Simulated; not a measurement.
# FeCu5, r2SCAN: a self-consistent calculation at fixed positions

Program: an electronic-structure code (development build), plane waves with its own PAW datasets. The cell is a known structure type with other elements put in, then strained and with its atoms displaced. It was generated, and needn't be a real material.

## Input

Lengths are in Å, energies in eV and positions fractional. Keys for the starting density, mixing and convergence are left out.

```yaml
crystal:
  lattice:
    - [2.38926, 4.129115, 0.081318]
    - [-2.391938, 4.130661, 0.025583]
    - [0.045025, 0.04986, 3.746108]
  atoms:
    - { symbol: Fe, position: [0.017526, 0.994604, 0.008725] }
    - { symbol: Cu, position: [0.328097, 0.34158, 0.986629] }
    - { symbol: Cu, position: [0.649828, 0.682187, 0.007981] }
    - { symbol: Cu, position: [0.45811, 0.518975, 0.477773] }
    - { symbol: Cu, position: [0.50251, 0.986129, 0.509236] }
    - { symbol: Cu, position: [0.983289, 0.495069, 0.461465] }
kpoints:
  mp_grid: { grid: [4, 4, 5], shift: [0.0, 0.5, 0.0] }
magnetization:
  spin_polarized: false
scf:
  occupations: { method: fermi_dirac }
  lower_state_search: "off"
hamiltonian:
  pseudopotentials: { kind: paw }
  xc: r2scan
basis:
  ecutwfc: 500
```

## Result

- Free energy: -37637.4790 eV per cell, -6272.9132 eV per atom (its zero depends on the PAW datasets)
- Energy extrapolated to zero smearing: -37637.3575 eV per cell
- Valence electrons: 111
- k-points at the start of the run: 40
- Spin: not polarised

Electrons near each atom are the smooth valence density's integral over a sphere (radii in Å: Fe 1.40, Cu 1.40). The spheres may overlap, only waves up to 11 Å⁻¹ are summed, and the values aren't ionic charges.

| Atom | Electrons |
|---|---|
| Fe 1 | 15.16 |
| Cu 2 | 19.03 |
| Cu 3 | 19.09 |
| Cu 4 | 19.06 |
| Cu 5 | 19.06 |
| Cu 6 | 19.04 |

Long-wave Fourier components of the smooth valence density, as its integral over the cell times exp(-iG·r), in electrons:

| h k l | d, Å | Re | Im |
|---|---|---|---|
| 0 1 0 | 4.139 | -18.7 | 4.50 |
| 1 0 0 | 4.135 | -20.1 | -4.96 |
| 1 1 0 | 4.129 | -19.1 | -1.97 |
| 0 0 1 | 3.744 | -2.61 | -5.28 |
| 1 0 1 | 2.823 | 11.4 | -3.31 |
| 1 1 1 | 2.811 | 9.16 | -0.17 |
| 0 1 -1 | 2.787 | 9.24 | -6.25 |
| 0 1 1 | 2.767 | 12.6 | 4.14 |
| 1 1 -1 | 2.738 | 12.6 | 0.28 |
| 1 0 -1 | 2.730 | 8.38 | 2.74 |
| 1 -1 0 | 2.390 | 21.5 | 7.47 |
| 1 2 0 | 2.386 | 22.6 | -2.71 |
| 2 1 0 | 2.384 | 23.8 | -7.63 |
| 0 2 0 | 2.070 | 30.7 | 2.47 |

This state isn't known to be the ground state.
